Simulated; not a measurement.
# SnMn3N, HSE06: a self-consistent calculation at fixed positions

Program: an electronic-structure code (development build), plane waves with its own PAW datasets. The cell is strained, with displaced atoms. It was generated, and needn't be a real material.

## Input

Lengths are in Å, energies in eV and positions fractional. Keys for the starting density, mixing and convergence are left out.

```yaml
crystal:
  lattice:
    - [4.106863, 0.011977, -0.011573]
    - [0.011977, 4.09601, -0.017892]
    - [-0.011573, -0.017892, 4.095486]
  atoms:
    - { symbol: Sn, position: [0.007132, 0.01696, 0.987269], spin: 0.0 }
    - { symbol: Mn, position: [0.005329, 0.516892, 0.495342], spin: 4.5 }
    - { symbol: Mn, position: [0.476671, 0.986107, 0.485623], spin: -4.5 }
    - { symbol: Mn, position: [0.492658, 0.50483, 0.006502], spin: 4.5 }
    - { symbol: "N", position: [0.47591, 0.496145, 0.489283], spin: 0.0 }
kpoints:
  mp_grid: { grid: [3, 3, 3], shift: [0, 0, 0] }
magnetization:
  spin_polarized: true
scf:
  occupations: { method: fermi_dirac }
hamiltonian:
  pseudopotentials: { kind: paw }
  xc: hse06
basis:
  ecutwfc: 420
```

## Result

The hybrid ran on the mesh above. Its free energy and density were then corrected to a 5×5×5 mesh, by adding the change that a PBE run showed between the two meshes.

- Free energy: -18107.0834 eV per cell, -3621.4167 eV per atom (its zero depends on the PAW datasets)
- Valence electrons: 64
- k-points at the start of the run: 14
- Spin: collinear
- Total spin moment of the cell: about 4.1 μB

Electrons near each atom are the smooth valence density's integral over a sphere (radii in Å: Sn 1.40, Mn 1.40, N 1.02). The spheres may overlap, only waves up to 11 Å⁻¹ are summed, and the values aren't ionic charges. The spin moments are the program's own, from other spheres that don't overlap.

| Atom | Electrons | Spin moment, μB |
|---|---|---|
| Sn 1 | 12.53 | -0.08 |
| Mn 2 | 14.56 | 3.46 |
| Mn 3 | 14.57 | -3.50 |
| Mn 4 | 14.52 | 3.52 |
| N 5 | 5.09 | -0.03 |

Long-wave Fourier components of the smooth valence density, as its integral over the cell times exp(-iG·r), in electrons:

| h k l | d, Å | Re | Im |
|---|---|---|---|
| 1 0 0 | 4.107 | -5.76 | -3.82 |
| 0 1 0 | 4.096 | -5.85 | 1.52 |
| 0 0 1 | 4.095 | -5.91 | -1.40 |
| 0 1 -1 | 2.909 | 0.90 | -3.08 |
| 1 1 0 | 2.909 | 1.37 | -1.40 |
| 1 0 -1 | 2.908 | 1.10 | -0.38 |
| 1 0 1 | 2.892 | 0.74 | 3.40 |
| 1 -1 0 | 2.892 | 1.08 | 0.36 |
| 0 1 1 | 2.884 | 1.24 | -1.76 |
| 1 1 -1 | 2.383 | 29.8 | -1.50 |
| 1 -1 1 | 2.365 | 29.8 | 2.87 |
| 1 1 1 | 2.360 | 29.5 | 0.48 |
| 1 -1 -1 | 2.360 | 29.8 | 0.85 |
| 2 0 0 | 2.053 | 30.3 | 2.61 |

This state isn't known to be the ground state.
